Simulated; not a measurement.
# Pb2Ta2O8, r2SCAN: a self-consistent calculation at fixed positions

Program: an electronic-structure code (development build), plane waves with its own PAW datasets. The cell is a known structure type with other elements put in, at an estimated volume. It was generated, and needn't be a real material.

## Input

Lengths are in Å, energies in eV and positions fractional. Keys for the starting density, mixing and convergence are left out.

```yaml
crystal:
  lattice:
    - [3.869269, 0.0, 0.0]
    - [1.934634, -7.425116, 0.0]
    - [0.0, 0.0, -5.555453]
  atoms:
    - { symbol: Pb, position: [0.3183, 0.3634, 0.75] }
    - { symbol: Pb, position: [0.6817, 0.6366, 0.25] }
    - { symbol: Ta, position: [0.0819, 0.8362, 0.75] }
    - { symbol: Ta, position: [0.9181, 0.1638, 0.25] }
    - { symbol: O, position: [0.0, 0.0, 0.0] }
    - { symbol: O, position: [0.0, 0.0, 0.5] }
    - { symbol: O, position: [0.6105, 0.779, 0.75] }
    - { symbol: O, position: [0.3895, 0.221, 0.25] }
    - { symbol: O, position: [0.1763, 0.6474, 0.513] }
    - { symbol: O, position: [0.8237, 0.3526, 0.013] }
    - { symbol: O, position: [0.8237, 0.3526, 0.487] }
    - { symbol: O, position: [0.1763, 0.6474, 0.987] }
kpoints:
  mp_grid: { grid: [5, 3, 3], shift: [0.0, 0.0, 0.5] }
magnetization:
  spin_polarized: false
scf:
  occupations: { method: fermi_dirac }
  lower_state_search: "off"
hamiltonian:
  pseudopotentials: { kind: paw }
  xc: r2scan
basis:
  ecutwfc: 500
```

## Result

- Free energy: -48282.8385 eV per cell, -4023.5699 eV per atom (its zero depends on the PAW datasets)
- Energy extrapolated to zero smearing: -48282.7783 eV per cell
- Valence electrons: 102
- k-points at the start of the run: 16
- Spin: not polarised

Electrons near each atom are the smooth valence density's integral over a sphere (radii in Å: Pb 1.40, Ta 1.40, O 0.95). The spheres may overlap, only waves up to 11 Å⁻¹ are summed, and the values aren't ionic charges.

| Atom | Electrons |
|---|---|
| Pb 1 | 11.78 |
| Pb 2 | 11.78 |
| Ta 3 | 12.53 |
| Ta 4 | 12.53 |
| O 5 | 5.96 |
| O 6 | 5.96 |
| O 7 | 5.80 |
| O 8 | 5.80 |
| O 9 | 5.73 |
| O 10 | 5.73 |
| O 11 | 5.73 |
| O 12 | 5.73 |

Long-wave Fourier components of the smooth valence density, as its integral over the cell times exp(-iG·r), in electrons:

| h k l | d, Å | Re | Im |
|---|---|---|---|
| 0 1 0 | 7.425 | -4.71 | 0.00 |
| 0 1 1 | 4.448 | -12.1 | 0.00 |
| 0 1 -1 | 4.448 | 12.1 | 0.00 |
| 1 0 0 | 3.744 | 17.7 | 0.00 |
| 1 1 0 | 3.744 | 17.7 | 0.00 |
| 0 2 0 | 3.713 | -15.0 | 0.00 |
| 1 0 1 | 3.105 | 15.9 | 0.00 |
| 1 0 -1 | 3.105 | -15.9 | 0.00 |
| 1 1 1 | 3.105 | -15.9 | 0.00 |
| 1 1 -1 | 3.105 | 15.9 | 0.00 |
| 0 2 1 | 3.087 | -28.8 | 0.00 |
| 0 2 -1 | 3.087 | 28.8 | 0.00 |
| 1 2 0 | 3.049 | 10.6 | 0.00 |
| 1 -1 0 | 3.049 | 10.6 | 0.00 |

This state isn't known to be the ground state.
